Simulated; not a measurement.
# FeN, r2SCAN +U: a self-consistent calculation at fixed positions

Program: an electronic-structure code (development build), plane waves with its own PAW datasets. The cell is a known structure type with other elements put in, then strained and with its atoms displaced. It was generated, and needn't be a real material.

## Input

Lengths are in Å, energies in eV and positions fractional. Keys for the starting density, mixing and convergence are left out.

```yaml
crystal:
  lattice:
    - [0.003367, 1.93705, 1.942995]
    - [1.971851, -0.014713, 1.961075]
    - [1.943292, 1.926571, 0.013846]
  atoms:
    - { symbol: Fe, position: [0.503408, 0.492532, 0.492393] }
    - { symbol: "N", position: [0.975841, 0.984517, 0.018761] }
kpoints:
  mp_grid: { grid: [8, 8, 8], shift: [0.5, 0.0, 0.0] }
magnetization:
  spin_polarized: true
scf:
  occupations: { method: fermi_dirac }
hamiltonian:
  pseudopotentials: { kind: paw }
  xc: r2scan
  hubbard:
    projectors: all-electron-ortho-atomic
    sites: [{ species: Fe, l: d, u_eff: 1.9 }]
    double_counting: amf
basis:
  ecutwfc: 500
```

## Result

- Free energy: -4870.7511 eV per cell, -2435.3756 eV per atom (its zero depends on the PAW datasets)
- Energy extrapolated to zero smearing: -4870.7452 eV per cell
- Valence electrons: 21
- k-points at the start of the run: 256
- Spin: collinear
- Total spin moment of the cell: about 1.0 μB

Electrons near each atom are the smooth valence density's integral over a sphere (radii in Å: Fe 1.40, N 1.02). The spheres may overlap, only waves up to 11 Å⁻¹ are summed, and the values aren't ionic charges. The spin moments are the program's own, from other spheres that don't overlap.

| Atom | Electrons | Spin moment, μB |
|---|---|---|
| Fe 1 | 17.20 | 0.83 |
| N 2 | 5.27 | 0.09 |

Eigenvalues of the Hubbard occupation matrices (spin up; spin down):

- Fe 1 3d: 0.37 0.37 0.98 0.98 0.99; 0.17 0.37 0.38 0.94 0.94

Long-wave Fourier components of the smooth valence density, as the integral over the cell of the density times exp(-iG·r), in electrons:

| h k l | d, Å | Re | Im |
|---|---|---|---|
| 0 1 0 | 2.271 | -6.84 | -0.18 |
| 1 1 1 | 2.249 | -6.80 | -0.34 |
| 1 0 0 | 2.244 | -6.86 | 0.61 |
| 0 0 1 | 2.228 | -6.77 | -0.77 |
| 0 1 1 | 1.956 | 10.2 | 0.74 |
| 1 1 0 | 1.945 | 10.1 | 0.70 |
| 1 0 1 | 1.939 | 10.1 | 0.28 |
| 1 2 1 | 1.390 | 5.96 | 0.81 |
| 1 -1 0 | 1.386 | 6.12 | -0.32 |
| 0 1 -1 | 1.375 | 5.87 | 0.17 |
| 2 1 1 | 1.372 | 5.97 | 0.50 |
| 1 1 2 | 1.368 | 5.80 | 0.62 |
| 1 0 -1 | 1.368 | 5.95 | -0.14 |
| 0 2 1 | 1.188 | -3.42 | -0.49 |

This state isn't known to be the ground state.
